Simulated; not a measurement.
# CeB6, a composed functional: a self-consistent calculation at fixed positions

Program: an electronic-structure code (development build), plane waves with its own PAW datasets. The cell matches entry 2103133 of the Crystallography Open Database, at 0.968 times its volume per atom.

## Input

Lengths are in Å, energies in eV and positions fractional. Keys for the starting density, mixing and convergence are left out.

```yaml
crystal:
  lattice:
    - [4.0926698, 0.0, 0.0]
    - [0.0, 4.0926698, 0.0]
    - [0.0, 0.0, 4.0926698]
  atoms:
    - { symbol: Ce, position: [0.5, 0.5, 0.5] }
    - { symbol: B, position: [0.0, 0.0, 0.2984] }
    - { symbol: B, position: [0.0, 0.0, 0.7016] }
    - { symbol: B, position: [0.2984, 0.0, 0.0] }
    - { symbol: B, position: [0.7016, 0.0, 0.0] }
    - { symbol: B, position: [0.0, 0.2984, 0.0] }
    - { symbol: B, position: [0.0, 0.7016, 0.0] }
kpoints:
  mp_grid: { grid: [5, 5, 5], shift: [0.0, 0.0, 0.0] }
magnetization:
  spin_polarized: false
scf:
  occupations: { method: methfessel_paxton, width: 0.1653 }
  lower_state_search: "off"
hamiltonian:
  pseudopotentials: { kind: paw }
  xc:
    exchange: { pbe: { weight: 1.0, kappa: 0.979, mu: 0.1312 } }
    correlation: pbe
basis:
  ecutwfc: 420
```

## Result

- Free energy: -7402.6131 eV per cell, -1057.5162 eV per atom (its zero depends on the PAW datasets)
- Energy extrapolated to zero smearing: -7402.6144 eV per cell
- Valence electrons: 30
- k-points at the start of the run: 10
- Spin: not polarised

Electrons near each atom are the smooth valence density's integral over a sphere (radii in Å: Ce 1.40, B 1.15). The spheres may overlap, only waves up to 11 Å⁻¹ are summed, and the values aren't ionic charges.

| Atom | Electrons |
|---|---|
| Ce 1 | 9.28 |
| B 2 | 3.69 |
| B 3 | 3.69 |
| B 4 | 3.69 |
| B 5 | 3.69 |
| B 6 | 3.69 |
| B 7 | 3.69 |

Long-wave Fourier components of the smooth valence density, as its integral over the cell times exp(-iG·r), in electrons:

| h k l | d, Å | Re | Im |
|---|---|---|---|
| 0 0 1 | 4.093 | -0.04 | 0.00 |
| 0 1 0 | 4.093 | -0.04 | 0.00 |
| 1 0 0 | 4.093 | -0.04 | 0.00 |
| 0 1 1 | 2.894 | 5.31 | 0.00 |
| 0 1 -1 | 2.894 | 5.31 | 0.00 |
| 1 0 1 | 2.894 | 5.31 | 0.00 |
| 1 0 -1 | 2.894 | 5.31 | 0.00 |
| 1 1 0 | 2.894 | 5.31 | 0.00 |
| 1 -1 0 | 2.894 | 5.31 | 0.00 |
| 1 1 1 | 2.363 | -4.38 | 0.00 |
| 1 1 -1 | 2.363 | -4.38 | 0.00 |
| 1 -1 1 | 2.363 | -4.38 | 0.00 |
| 1 -1 -1 | 2.363 | -4.38 | 0.00 |
| 0 0 2 | 2.046 | 3.11 | 0.00 |

This state isn't known to be the ground state.
